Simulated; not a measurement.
# Cu4Sb4S8, r2SCAN: a self-consistent calculation at fixed positions

Program: an electronic-structure code (development build), plane waves with its own PAW datasets. The cell matches entry 9009503 of the Crystallography Open Database, at 1.037 times its volume per atom.

## Input

Lengths are in Å, energies in eV and positions fractional. Keys for the starting density, mixing and convergence are left out.

```yaml
crystal:
  lattice:
    - [6.089435, 0.0, 0.0]
    - [0.0, 3.843146, 0.0]
    - [0.0, 0.0, 14.675983]
  atoms:
    - { symbol: Cu, position: [0.7463, 0.75, 0.1721] }
    - { symbol: Cu, position: [0.7537, 0.25, 0.6721] }
    - { symbol: Cu, position: [0.2463, 0.75, 0.3279] }
    - { symbol: Cu, position: [0.2537, 0.25, 0.8279] }
    - { symbol: Sb, position: [0.2245, 0.25, 0.0636] }
    - { symbol: Sb, position: [0.2755, 0.75, 0.5636] }
    - { symbol: Sb, position: [0.7245, 0.25, 0.4364] }
    - { symbol: Sb, position: [0.7755, 0.75, 0.9364] }
    - { symbol: S, position: [0.624, 0.25, 0.096] }
    - { symbol: S, position: [0.876, 0.75, 0.596] }
    - { symbol: S, position: [0.124, 0.25, 0.404] }
    - { symbol: S, position: [0.376, 0.75, 0.904] }
    - { symbol: S, position: [0.131, 0.75, 0.1787] }
    - { symbol: S, position: [0.369, 0.25, 0.6787] }
    - { symbol: S, position: [0.631, 0.75, 0.3213] }
    - { symbol: S, position: [0.869, 0.25, 0.8213] }
kpoints:
  mp_grid: { grid: [3, 5, 2], shift: [0.5, 0.0, 0.0] }
magnetization:
  spin_polarized: false
scf:
  occupations: { method: cold, width: 0.1564 }
  lower_state_search: "off"
hamiltonian:
  pseudopotentials: { kind: paw }
  xc: r2scan
basis:
  ecutwfc: 500
```

## Result

- Free energy: -59772.9099 eV per cell, -3735.8069 eV per atom (its zero depends on the PAW datasets)
- Energy extrapolated to zero smearing: -59772.9099 eV per cell
- Valence electrons: 184
- k-points at the start of the run: 12
- Spin: not polarised

Electrons near each atom are the smooth valence density's integral over a sphere (radii in Å: Cu 1.40, Sb 1.40, S 1.32). The spheres may overlap, only waves up to 11 Å⁻¹ are summed, and the values aren't ionic charges.

| Atom | Electrons |
|---|---|
| Cu 1 | 18.66 |
| Cu 2 | 18.66 |
| Cu 3 | 18.66 |
| Cu 4 | 18.66 |
| Sb 5 | 12.91 |
| Sb 6 | 12.91 |
| Sb 7 | 12.91 |
| Sb 8 | 12.91 |
| S 9 | 5.38 |
| S 10 | 5.38 |
| S 11 | 5.38 |
| S 12 | 5.38 |
| S 13 | 5.37 |
| S 14 | 5.37 |
| S 15 | 5.37 |
| S 16 | 5.37 |

Long-wave Fourier components of the smooth valence density, as its integral over the cell times exp(-iG·r), in electrons:

| h k l | d, Å | Re | Im |
|---|---|---|---|
| 0 0 2 | 7.338 | -8.63 | 0.00 |
| 1 0 1 | 5.625 | 0.94 | 0.00 |
| 1 0 -1 | 5.625 | 0.94 | 0.00 |
| 1 0 2 | 4.686 | 24.8 | 0.00 |
| 1 0 -2 | 4.686 | -24.8 | 0.00 |
| 1 0 3 | 3.814 | -3.05 | 0.00 |
| 1 0 -3 | 3.814 | -3.05 | 0.00 |
| 0 1 1 | 3.718 | 44.7 | 0.00 |
| 0 1 -1 | 3.718 | -44.7 | 0.00 |
| 0 0 4 | 3.669 | -38.0 | 0.00 |
| 1 1 1 | 3.173 | -51.3 | 0.00 |
| 1 1 -1 | 3.173 | -51.3 | 0.00 |
| 1 -1 1 | 3.173 | 51.3 | 0.00 |
| 1 -1 -1 | 3.173 | 51.3 | 0.00 |

This state isn't known to be the ground state.
